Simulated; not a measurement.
# Ge2Cd2As4, a composed functional: a self-consistent calculation at fixed positions

Program: an electronic-structure code (development build), plane waves with its own PAW datasets. The cell is a known structure type with other elements put in, at an estimated volume. It was generated, and needn't be a real material.

## Input

Lengths are in Å, energies in eV and positions fractional. Keys for the starting density, mixing and convergence are left out.

```yaml
crystal:
  lattice:
    - [0.0, 5.838761, 0.0]
    - [5.838761, 0.0, 0.0]
    - [2.919381, 2.919381, -5.477018]
  atoms:
    - { symbol: Ge, position: [0.5, 0.5, 0.0] }
    - { symbol: Ge, position: [0.25, 0.75, 0.5] }
    - { symbol: Cd, position: [0.0, 0.0, 0.0] }
    - { symbol: Cd, position: [0.75, 0.25, 0.5] }
    - { symbol: As, position: [0.375, 0.4089, 0.75] }
    - { symbol: As, position: [0.5911, 0.125, 0.25] }
    - { symbol: As, position: [0.875, 0.8411, 0.75] }
    - { symbol: As, position: [0.1589, 0.625, 0.25] }
kpoints:
  mp_grid: { grid: [4, 4, 4], shift: [0.0, 0.0, 0.0] }
magnetization:
  spin_polarized: false
scf:
  occupations: { method: fermi_dirac }
  lower_state_search: "off"
hamiltonian:
  pseudopotentials: { kind: paw }
  xc:
    exchange: { pbe: { weight: 1.0, kappa: 0.514, mu: 0.2443 } }
    correlation: { pbe: { weight: 1.0, beta: 0.0476 } }
basis:
  ecutwfc: 420
```

## Result

- Free energy: -44621.1963 eV per cell, -5577.6495 eV per atom (its zero depends on the PAW datasets)
- Energy extrapolated to zero smearing: -44621.1922 eV per cell
- Valence electrons: 128
- k-points at the start of the run: 13
- Spin: not polarised

Electrons near each atom are the smooth valence density's integral over a sphere (radii in Å: Ge 1.40, Cd 1.40, As 1.40). The spheres may overlap, only waves up to 11 Å⁻¹ are summed, and the values aren't ionic charges.

| Atom | Electrons |
|---|---|
| Ge 1 | 13.22 |
| Ge 2 | 13.22 |
| Cd 3 | 18.86 |
| Cd 4 | 18.86 |
| As 5 | 14.27 |
| As 6 | 14.27 |
| As 7 | 14.27 |
| As 8 | 14.27 |

Long-wave Fourier components of the smooth valence density, as its integral over the cell times exp(-iG·r), in electrons:

| h k l | d, Å | Re | Im |
|---|---|---|---|
| 0 1 0 | 5.152 | 1.35 | -1.35 |
| 1 0 0 | 5.152 | 1.35 | 1.35 |
| 0 1 1 | 5.152 | 1.35 | 1.35 |
| 1 0 1 | 5.152 | 1.35 | -1.35 |
| 1 1 0 | 3.297 | 48.8 | 41.9 |
| 1 -1 1 | 3.297 | 48.8 | 41.9 |
| 1 -1 -1 | 3.297 | 48.8 | -41.9 |
| 1 1 2 | 3.297 | 48.8 | -41.9 |
| 0 1 2 | 3.096 | 7.06 | -7.06 |
| 0 1 -1 | 3.096 | 7.06 | 7.06 |
| 1 0 2 | 3.096 | 7.06 | 7.06 |
| 1 0 -1 | 3.096 | 7.06 | -7.06 |
| 0 2 1 | 2.919 | 7.57 | 0.00 |
| 2 0 1 | 2.919 | 7.57 | 0.00 |

This state isn't known to be the ground state.
